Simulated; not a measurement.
# Mn4Sn4Cs4, PBE: a self-consistent calculation at fixed positions

Program: an electronic-structure code (development build), plane waves with its own PAW datasets. The cell is a known structure type with other elements put in, then strained and with its atoms displaced. It was generated, and needn't be a real material.

## Input

Lengths are in Å, energies in eV and positions fractional. Keys for the starting density, mixing and convergence are left out.

```yaml
crystal:
  lattice:
    - [8.4568, 0.045893, 0.061758]
    - [0.04965, 9.128069, 0.086465]
    - [0.037422, 0.048428, 5.128662]
  atoms:
    - { symbol: Mn, position: [0.204354, 0.353624, 0.273669] }
    - { symbol: Mn, position: [0.803514, 0.620971, 0.715099] }
    - { symbol: Mn, position: [0.714863, 0.114465, 0.25235] }
    - { symbol: Mn, position: [0.291259, 0.864474, 0.755203] }
    - { symbol: Sn, position: [0.342972, 0.046716, 0.255982] }
    - { symbol: Sn, position: [0.669161, 0.925813, 0.753116] }
    - { symbol: Sn, position: [0.84278, 0.417957, 0.260178] }
    - { symbol: Sn, position: [0.146351, 0.57159, 0.732486] }
    - { symbol: Cs, position: [0.482417, 0.673597, 0.286539] }
    - { symbol: Cs, position: [0.525145, 0.346481, 0.734805] }
    - { symbol: Cs, position: [0.992515, 0.831572, 0.179187] }
    - { symbol: Cs, position: [0.998686, 0.167266, 0.731493] }
kpoints:
  mp_grid: { grid: [2, 2, 4], shift: [0.5, 0.0, 0.0] }
magnetization:
  spin_polarized: false
scf:
  occupations: { method: fermi_dirac }
  lower_state_search: "off"
hamiltonian:
  pseudopotentials: { kind: paw }
  xc: pbe
basis:
  ecutwfc: 420
```

## Result

- Free energy: -62360.6728 eV per cell, -5196.7227 eV per atom (its zero depends on the PAW datasets)
- Energy extrapolated to zero smearing: -62359.9954 eV per cell
- Valence electrons: 152
- k-points at the start of the run: 8
- Spin: not polarised

Electrons near each atom are the smooth valence density's integral over a sphere (radii in Å: Mn 1.40, Sn 1.40, Cs 1.40). The spheres may overlap, only waves up to 11 Å⁻¹ are summed, and the values aren't ionic charges.

| Atom | Electrons |
|---|---|
| Mn 1 | 13.91 |
| Mn 2 | 13.97 |
| Mn 3 | 13.95 |
| Mn 4 | 13.97 |
| Sn 5 | 12.11 |
| Sn 6 | 12.12 |
| Sn 7 | 12.13 |
| Sn 8 | 12.13 |
| Cs 9 | 6.71 |
| Cs 10 | 6.71 |
| Cs 11 | 6.72 |
| Cs 12 | 6.71 |

Long-wave Fourier components of the smooth valence density, as its integral over the cell times exp(-iG·r), in electrons:

| h k l | d, Å | Re | Im |
|---|---|---|---|
| 0 1 0 | 9.127 | 1.86 | 1.69 |
| 1 0 0 | 8.456 | 3.65 | 1.72 |
| 1 1 0 | 6.236 | -18.6 | -2.40 |
| 1 -1 0 | 6.170 | -23.0 | 1.40 |
| 0 0 1 | 5.128 | -6.79 | 0.46 |
| 0 2 0 | 4.563 | 14.4 | 3.64 |
| 0 1 1 | 4.507 | -29.9 | -1.93 |
| 0 1 -1 | 4.435 | 42.5 | 5.73 |
| 1 0 1 | 4.413 | -0.31 | 1.40 |
| 1 0 -1 | 4.357 | 1.94 | -2.03 |
| 2 0 0 | 4.228 | -38.6 | 2.19 |
| 1 2 0 | 4.034 | 17.1 | 1.67 |
| 1 1 1 | 4.007 | 3.09 | 3.63 |
| 1 -2 0 | 3.998 | -21.2 | 6.78 |

This state isn't known to be the ground state.
